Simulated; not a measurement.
# O2H2Na2, a composed functional: a self-consistent calculation at fixed positions

Program: an electronic-structure code (development build), plane waves with its own PAW datasets. The cell is disordered. It was generated, and needn't be a real material.

## Input

Lengths are in Å, energies in eV and positions fractional. Keys for the starting density, mixing and convergence are left out.

```yaml
crystal:
  lattice:
    - [4.534564, -0.07178, -0.419644]
    - [-0.086299, 4.238533, -0.383493]
    - [-0.067037, 0.408222, 3.577755]
  atoms:
    - { symbol: O, position: [0.195177, 0.60362, 0.559295] }
    - { symbol: O, position: [0.002271, 0.436945, 0.192484] }
    - { symbol: H, position: [0.728093, 0.12934, 0.604175] }
    - { symbol: H, position: [0.972558, 0.793827, 0.166463] }
    - { symbol: Na, position: [0.702975, 0.627657, 0.665545] }
    - { symbol: Na, position: [0.248122, 0.09626, 0.835382] }
kpoints:
  mp_grid: { grid: [4, 4, 5], shift: [0.0, 0.5, 0.0] }
magnetization:
  spin_polarized: false
scf:
  occupations: { method: fermi_dirac }
  lower_state_search: "off"
hamiltonian:
  pseudopotentials: { kind: paw }
  xc: { exchange: r2scan, correlation: pbesol }
basis:
  ecutwfc: 500
```

## Result

- Free energy: -4147.5493 eV per cell, -691.2582 eV per atom (its zero depends on the PAW datasets)
- Energy extrapolated to zero smearing: -4147.5472 eV per cell
- Valence electrons: 32
- k-points at the start of the run: 40
- Spin: not polarised

Electrons near each atom are the smooth valence density's integral over a sphere (radii in Å: O 0.95, H 0.66, Na 1.40). The spheres may overlap, only waves up to 11 Å⁻¹ are summed, and the values aren't ionic charges.

| Atom | Electrons |
|---|---|
| O 1 | 5.53 |
| O 2 | 5.44 |
| H 3 | 0.60 |
| H 4 | 0.45 |
| Na 5 | 8.49 |
| Na 6 | 8.35 |

Long-wave Fourier components of the smooth valence density, as its integral over the cell times exp(-iG·r), in electrons:

| h k l | d, Å | Re | Im |
|---|---|---|---|
| 1 0 0 | 4.524 | 5.54 | -4.29 |
| 0 1 0 | 4.254 | -7.17 | 2.26 |
| 0 0 1 | 3.578 | -3.29 | 9.68 |
| 1 -1 0 | 3.139 | 1.58 | -4.36 |
| 1 1 0 | 3.061 | -9.19 | -7.60 |
| 1 0 -1 | 2.972 | 0.30 | 2.20 |
| 0 1 1 | 2.767 | 3.73 | -3.42 |
| 0 1 -1 | 2.711 | 8.79 | -9.70 |
| 1 0 1 | 2.666 | 2.87 | -8.36 |
| 1 -1 -1 | 2.476 | -5.51 | -12.3 |
| 1 1 -1 | 2.399 | -9.07 | -1.95 |
| 2 0 0 | 2.262 | -10.2 | -5.60 |
| 1 1 1 | 2.260 | 3.15 | -5.31 |
| 1 -1 1 | 2.258 | 7.49 | 6.09 |

This state isn't known to be the ground state.
